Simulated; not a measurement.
# YGe2Rh2, PBE with spin-orbit coupling: a self-consistent calculation at fixed positions

Program: an electronic-structure code (development build), plane waves with its own PAW datasets. The cell is strained, with displaced atoms. It was generated, and needn't be a real material.

## Input

Lengths are in Å, energies in eV and positions fractional. Keys for the starting density, mixing and convergence are left out.

```yaml
crystal:
  lattice:
    - [-0.120919, 4.068156, -0.004362]
    - [4.060791, -0.120919, 0.079378]
    - [1.871202, 1.979044, -5.006127]
  atoms:
    - { symbol: "Y", position: [0.943977, 0.016809, 0.051656] }
    - { symbol: Ge, position: [0.361235, 0.345839, 0.269644] }
    - { symbol: Ge, position: [0.58169, 0.613604, 0.76144] }
    - { symbol: Rh, position: [0.738321, 0.234753, 0.4668], spin: 1, spin_axis: [0.32834, 0.34726, -0.87841] }
    - { symbol: Rh, position: [0.183898, 0.727609, 0.517007], spin: 1, spin_axis: [0.32834, 0.34726, -0.87841] }
kpoints:
  mp_grid: { grid: [5, 5, 4], shift: [0.0, 0.0, 0.5] }
magnetization:
  noncollinear: true
  spin_orbit: true
scf:
  occupations: { method: fermi_dirac }
hamiltonian:
  pseudopotentials: { kind: paw_fr }
  xc: pbe
basis:
  ecutwfc: 420
```

## Result

- Free energy: -25252.1335 eV per cell, -5050.4267 eV per atom (its zero depends on the PAW datasets)
- Energy extrapolated to zero smearing: -25252.0932 eV per cell
- Valence electrons: 73
- k-points at the start of the run: 100
- Spin: spinor wavefunctions, with every site's spin moment under 0.01 μB

Electrons near each atom are the smooth valence density's integral over a sphere (radii in Å: Y 1.40, Ge 1.40, Rh 1.40). The spheres may overlap, only waves up to 11 Å⁻¹ are summed, and the values aren't ionic charges.

| Atom | Electrons |
|---|---|
| Y 1 | 8.95 |
| Ge 2 | 13.88 |
| Ge 3 | 13.43 |
| Rh 4 | 16.77 |
| Rh 5 | 16.65 |

Long-wave Fourier components of the smooth valence density, as its integral over the cell times exp(-iG·r), in electrons:

| h k l | d, Å | Re | Im |
|---|---|---|---|
| 0 0 1 | 5.041 | -21.2 | -4.00 |
| 0 1 0 | 3.812 | -8.37 | -2.65 |
| 1 0 1 | 3.769 | -7.08 | -1.02 |
| 1 0 0 | 3.768 | -6.06 | 0.34 |
| 0 1 1 | 3.711 | -13.2 | -3.80 |
| 1 -1 0 | 2.959 | 2.72 | 0.61 |
| 1 1 1 | 2.788 | 4.42 | -4.66 |
| 0 1 -1 | 2.638 | 21.1 | 4.24 |
| 1 0 2 | 2.590 | 15.7 | -2.44 |
| 1 0 -1 | 2.589 | 8.60 | 4.72 |
| 1 -1 1 | 2.584 | 19.5 | 4.01 |
| 0 1 2 | 2.539 | 20.5 | -2.56 |
| 0 0 2 | 2.520 | 3.24 | 2.63 |
| 1 -1 -1 | 2.520 | 22.2 | 4.53 |

This state isn't known to be the ground state.
